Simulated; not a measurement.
# CsNbO3, PBE: a self-consistent calculation at fixed positions

Program: an electronic-structure code (development build), plane waves with its own PAW datasets. The cell is a crystal's, with a point defect. It was generated, and needn't be a real material.

## Input

Lengths are in Å, energies in eV and positions fractional. Keys for the starting density, mixing and convergence are left out.

```yaml
crystal:
  lattice:
    - [-4.007905, -0.019635, 0.00516]
    - [-0.018111, -2.941861, 2.986759]
    - [0.01053, 2.96155, 3.006309]
  atoms:
    - { symbol: Cs, position: [0.985104, 0.996734, 0.039995] }
    - { symbol: Nb, position: [0.539178, 0.501938, 0.513398] }
    - { symbol: O, position: [0.012475, 0.47719, 0.435415] }
    - { symbol: O, position: [0.499105, 0.962156, 0.482597] }
    - { symbol: O, position: [0.513629, 0.455577, 0.95001] }
kpoints:
  mp_grid: { grid: [5, 4, 4], shift: [0.0, 0.0, 0.5] }
magnetization:
  spin_polarized: false
scf:
  occupations: { method: fermi_dirac }
  lower_state_search: "off"
hamiltonian:
  pseudopotentials: { kind: paw }
  xc: pbe
basis:
  ecutwfc: 420
```

## Result

- Free energy: -11928.9084 eV per cell, -2385.7817 eV per atom (its zero depends on the PAW datasets)
- Energy extrapolated to zero smearing: -11928.9084 eV per cell
- Valence electrons: 40
- k-points at the start of the run: 40
- Spin: not polarised

Electrons near each atom are the smooth valence density's integral over a sphere (radii in Å: Cs 1.40, Nb 1.40, O 0.95). The spheres may overlap, only waves up to 11 Å⁻¹ are summed, and the values aren't ionic charges.

| Atom | Electrons |
|---|---|
| Cs 1 | 6.86 |
| Nb 2 | 11.88 |
| O 3 | 5.74 |
| O 4 | 5.70 |
| O 5 | 5.72 |

Long-wave Fourier components of the smooth valence density, as the integral over the cell of the density times exp(-iG·r), in electrons:

| h k l | d, Å | Re | Im |
|---|---|---|---|
| 0 0 1 | 4.220 | -8.91 | -1.47 |
| 0 1 0 | 4.192 | -8.83 | -0.69 |
| 1 0 0 | 4.008 | -8.60 | 2.54 |
| 0 1 1 | 2.997 | 5.41 | -3.10 |
| 0 1 -1 | 2.952 | 4.72 | -0.31 |
| 1 0 -1 | 2.913 | 5.40 | 3.26 |
| 1 1 0 | 2.909 | 4.61 | -1.89 |
| 1 0 1 | 2.898 | 4.72 | -4.49 |
| 1 -1 0 | 2.884 | 4.45 | -0.84 |
| 1 1 1 | 2.403 | 7.02 | 6.42 |
| 1 -1 -1 | 2.397 | 6.04 | -4.62 |
| 1 1 -1 | 2.388 | 7.51 | 0.23 |
| 1 -1 1 | 2.366 | 7.83 | 1.35 |
| 0 0 2 | 2.110 | 12.9 | 3.95 |

This state isn't known to be the ground state.
